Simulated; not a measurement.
# Ba2Zn2Cl6, r2SCAN: a self-consistent calculation at fixed positions

Program: an electronic-structure code (development build), plane waves with its own PAW datasets. The cell is a known structure type with other elements put in, at an estimated volume. It was generated, and needn't be a real material.

## Input

Lengths are in Å, energies in eV and positions fractional. Keys for the starting density, mixing and convergence are left out.

```yaml
crystal:
  lattice:
    - [6.914648, 0.0, 0.0]
    - [-3.457324, 5.988266, 0.0]
    - [0.0, 0.0, 5.443541]
  atoms:
    - { symbol: Ba, position: [0.33333, 0.66667, 0.24064] }
    - { symbol: Ba, position: [0.66667, 0.33333, 0.74064] }
    - { symbol: Zn, position: [0.0, 0.0, 0.99046] }
    - { symbol: Zn, position: [0.0, 0.0, 0.49046] }
    - { symbol: Cl, position: [0.16846, 0.33692, 0.73768] }
    - { symbol: Cl, position: [0.66308, 0.83154, 0.74047] }
    - { symbol: Cl, position: [0.16846, 0.83154, 0.74047] }
    - { symbol: Cl, position: [0.83154, 0.66308, 0.24047] }
    - { symbol: Cl, position: [0.33692, 0.16846, 0.24047] }
    - { symbol: Cl, position: [0.83154, 0.16846, 0.24047] }
kpoints:
  mp_grid: { grid: [3, 3, 4], shift: [0.0, 0.0, 0.0] }
magnetization:
  spin_polarized: false
scf:
  occupations: { method: fermi_dirac, width: 0.0572 }
  lower_state_search: "off"
hamiltonian:
  pseudopotentials: { kind: paw }
  xc: r2scan
basis:
  ecutwfc: 500
```

## Result

- Free energy: -25097.1449 eV per cell, -2509.7145 eV per atom (its zero depends on the PAW datasets)
- Energy extrapolated to zero smearing: -25097.1059 eV per cell
- Valence electrons: 86
- k-points at the start of the run: 14
- Spin: not polarised

Electrons near each atom are the smooth valence density's integral over a sphere (radii in Å: Ba 1.40, Zn 1.40, Cl 1.28). The spheres may overlap, only waves up to 11 Å⁻¹ are summed, and the values aren't ionic charges.

| Atom | Electrons |
|---|---|
| Ba 1 | 7.31 |
| Ba 2 | 7.31 |
| Zn 3 | 11.49 |
| Zn 4 | 11.49 |
| Cl 5 | 6.32 |
| Cl 6 | 6.32 |
| Cl 7 | 6.32 |
| Cl 8 | 6.32 |
| Cl 9 | 6.32 |
| Cl 10 | 6.32 |

Long-wave Fourier components of the smooth valence density, as its integral over the cell times exp(-iG·r), in electrons:

| h k l | d, Å | Re | Im |
|---|---|---|---|
| 0 1 0 | 5.988 | 19.8 | 0.00 |
| 1 0 0 | 5.988 | 19.8 | 0.00 |
| 1 -1 0 | 5.988 | 19.8 | 0.00 |
| 0 0 1 | 5.444 | -0.10 | -0.01 |
| 0 1 1 | 4.028 | 0.35 | 0.08 |
| 0 1 -1 | 4.028 | -0.25 | 0.08 |
| 1 0 1 | 4.028 | -0.35 | 0.06 |
| 1 0 -1 | 4.028 | 0.28 | 0.07 |
| 1 -1 1 | 4.028 | 0.28 | -0.07 |
| 1 -1 -1 | 4.028 | -0.35 | -0.06 |
| 1 1 0 | 3.457 | 18.3 | 0.00 |
| 1 -2 0 | 3.457 | 18.3 | 0.00 |
| 2 -1 0 | 3.457 | 18.3 | 0.00 |
| 0 2 0 | 2.994 | 2.89 | 0.00 |

This state isn't known to be the ground state.
